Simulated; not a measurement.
# Fe2Se8Mo6, a composed functional: a self-consistent calculation at fixed positions

Program: an electronic-structure code (development build), plane waves with its own PAW datasets. The cell is a known structure type with other elements put in, then strained and with its atoms displaced. It was generated, and needn't be a real material.

## Input

Lengths are in Å, energies in eV and positions fractional. Keys for the starting density, mixing and convergence are left out.

```yaml
crystal:
  lattice:
    - [6.806076, -0.254975, -0.047474]
    - [-0.410594, 6.794222, -0.090062]
    - [-0.889832, -0.782294, 6.744338]
  atoms:
    - { symbol: Fe, position: [0.128258, 0.005322, 0.840254] }
    - { symbol: Fe, position: [0.875642, 0.987608, 0.174668] }
    - { symbol: Se, position: [0.172188, 0.755065, 0.364511] }
    - { symbol: Se, position: [0.904419, 0.268619, 0.642801] }
    - { symbol: Se, position: [0.222102, 0.202864, 0.172429] }
    - { symbol: Se, position: [0.759103, 0.812991, 0.810338] }
    - { symbol: Se, position: [0.392614, 0.153579, 0.702745] }
    - { symbol: Se, position: [0.594836, 0.860955, 0.28769] }
    - { symbol: Se, position: [0.728188, 0.347264, 0.161834] }
    - { symbol: Se, position: [0.260779, 0.645365, 0.883129] }
    - { symbol: Mo, position: [0.227172, 0.410302, 0.5336] }
    - { symbol: Mo, position: [0.775587, 0.555735, 0.455909] }
    - { symbol: Mo, position: [0.421468, 0.539966, 0.209522] }
    - { symbol: Mo, position: [0.596221, 0.442348, 0.75846] }
    - { symbol: Mo, position: [0.556275, 0.227192, 0.390864] }
    - { symbol: Mo, position: [0.418515, 0.806355, 0.609084] }
kpoints:
  mp_grid: { grid: [3, 3, 3], shift: [0.0, 0.0, 0.0] }
magnetization:
  spin_polarized: false
scf:
  occupations: { method: fermi_dirac, width: 0.0948 }
  lower_state_search: "off"
hamiltonian:
  pseudopotentials: { kind: paw }
  xc: { exchange: { rpw86: 0.76, pbe: 0.24 }, correlation: lda }
basis:
  ecutwfc: 420
```

## Result

- Free energy: -83516.2616 eV per cell, -5219.7664 eV per atom (its zero depends on the PAW datasets)
- Energy extrapolated to zero smearing: -83516.0151 eV per cell
- Valence electrons: 244
- k-points at the start of the run: 14
- Spin: not polarised

Electrons near each atom are the smooth valence density's integral over a sphere (radii in Å: Fe 1.40, Se 1.40, Mo 1.40). The spheres may overlap, only waves up to 11 Å⁻¹ are summed, and the values aren't ionic charges.

| Atom | Electrons |
|---|---|
| Fe 1 | 15.47 |
| Fe 2 | 15.42 |
| Se 3 | 15.43 |
| Se 4 | 15.21 |
| Se 5 | 15.30 |
| Se 6 | 15.19 |
| Se 7 | 15.76 |
| Se 8 | 15.50 |
| Se 9 | 15.61 |
| Se 10 | 15.17 |
| Mo 11 | 12.78 |
| Mo 12 | 12.90 |
| Mo 13 | 12.97 |
| Mo 14 | 12.90 |
| Mo 15 | 13.16 |
| Mo 16 | 13.09 |

Long-wave Fourier components of the smooth valence density, as its integral over the cell times exp(-iG·r), in electrons:

| h k l | d, Å | Re | Im |
|---|---|---|---|
| 0 0 1 | 6.726 | -19.9 | -2.86 |
| 0 1 0 | 6.714 | -0.60 | -5.24 |
| 1 0 0 | 6.706 | -22.8 | -6.36 |
| 1 0 -1 | 5.138 | -0.13 | -5.35 |
| 0 1 -1 | 5.106 | 17.2 | 2.82 |
| 1 -1 0 | 5.044 | 13.0 | 0.46 |
| 1 1 0 | 4.493 | 22.1 | -5.66 |
| 0 1 1 | 4.462 | 13.5 | 5.63 |
| 1 0 1 | 4.437 | 26.1 | 3.33 |
| 1 1 -1 | 4.108 | 2.54 | 12.7 |
| 1 -1 -1 | 4.053 | 16.7 | 2.52 |
| 1 -1 1 | 4.018 | 35.8 | 5.53 |
| 1 1 1 | 3.450 | 31.8 | -1.75 |
| 0 0 2 | 3.363 | -53.0 | -2.69 |

This state isn't known to be the ground state.
